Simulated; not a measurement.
# Ba3As4Li4, PBE: a self-consistent calculation at fixed positions

Program: an electronic-structure code (development build), plane waves with its own PAW datasets. The cell is a slab in vacuum. It was generated, and needn't be a real material.

## Input

Lengths are in Å, energies in eV and positions fractional. Keys for the starting density, mixing and convergence are left out.

```yaml
crystal:
  lattice:
    - [7.041732, 0.0, 0.0]
    - [-0.427843, 15.764081, 0.0]
    - [0.0, 0.0, 10.471856]
  atoms:
    - { symbol: Ba, position: [0.24913, 0.741796, 0.116474] }
    - { symbol: Ba, position: [0.738189, 0.883196, 0.132176] }
    - { symbol: Ba, position: [0.753657, 0.62129, 0.098452] }
    - { symbol: As, position: [0.400382, 0.2623, 0.116144] }
    - { symbol: As, position: [0.092551, 0.252992, 0.121987] }
    - { symbol: As, position: [0.266335, 0.959638, 0.104435] }
    - { symbol: As, position: [0.244059, 0.543147, 0.101586] }
    - { symbol: Li, position: [0.529688, 0.072245, 0.117018] }
    - { symbol: Li, position: [0.936057, 0.069666, 0.096202] }
    - { symbol: Li, position: [0.933877, 0.42963, 0.09399] }
    - { symbol: Li, position: [0.527256, 0.425479, 0.103887] }
kpoints:
  mp_grid: { grid: [3, 2, 1], shift: [0.5, 0.5, 0.0] }
magnetization:
  spin_polarized: false
scf:
  occupations: { method: fermi_dirac }
  lower_state_search: "off"
hamiltonian:
  pseudopotentials: { kind: paw }
  xc: pbe
basis:
  ecutwfc: 420
```

## Result

- Free energy: -38089.3878 eV per cell, -3462.6716 eV per atom (its zero depends on the PAW datasets)
- Energy extrapolated to zero smearing: -38089.2213 eV per cell
- Valence electrons: 102
- k-points at the start of the run: 3
- Spin: not polarised

Electrons near each atom are the smooth valence density's integral over a sphere (radii in Å: Ba 1.40, As 1.40, Li 1.40). The spheres may overlap, only waves up to 11 Å⁻¹ are summed, and the values aren't ionic charges.

| Atom | Electrons |
|---|---|
| Ba 1 | 7.36 |
| Ba 2 | 7.33 |
| Ba 3 | 7.34 |
| As 4 | 14.02 |
| As 5 | 14.00 |
| As 6 | 13.82 |
| As 7 | 13.85 |
| Li 8 | 2.48 |
| Li 9 | 2.36 |
| Li 10 | 2.39 |
| Li 11 | 2.46 |

Long-wave Fourier components of the smooth valence density, as the integral over the cell of the density times exp(-iG·r), in electrons:

| h k l | d, Å | Re | Im |
|---|---|---|---|
| 0 1 0 | 15.764 | -1.63 | -4.67 |
| 0 0 1 | 10.472 | 73.3 | -61.7 |
| 0 1 1 | 8.723 | -6.65 | -3.87 |
| 0 1 -1 | 8.723 | 2.06 | -3.29 |
| 0 2 0 | 7.882 | -3.32 | 1.45 |
| 1 0 0 | 7.039 | -1.32 | -33.6 |
| 1 -1 0 | 6.493 | 7.82 | 1.86 |
| 1 1 0 | 6.364 | -11.4 | 0.70 |
| 0 2 1 | 6.298 | 1.63 | 4.48 |
| 0 2 -1 | 6.298 | -2.54 | -4.32 |
| 1 0 1 | 5.842 | -21.4 | -24.4 |
| 1 0 -1 | 5.842 | 19.4 | -26.1 |
| 1 -1 1 | 5.519 | 7.02 | -5.13 |
| 1 -1 -1 | 5.519 | 3.04 | 6.19 |

This state isn't known to be the ground state.
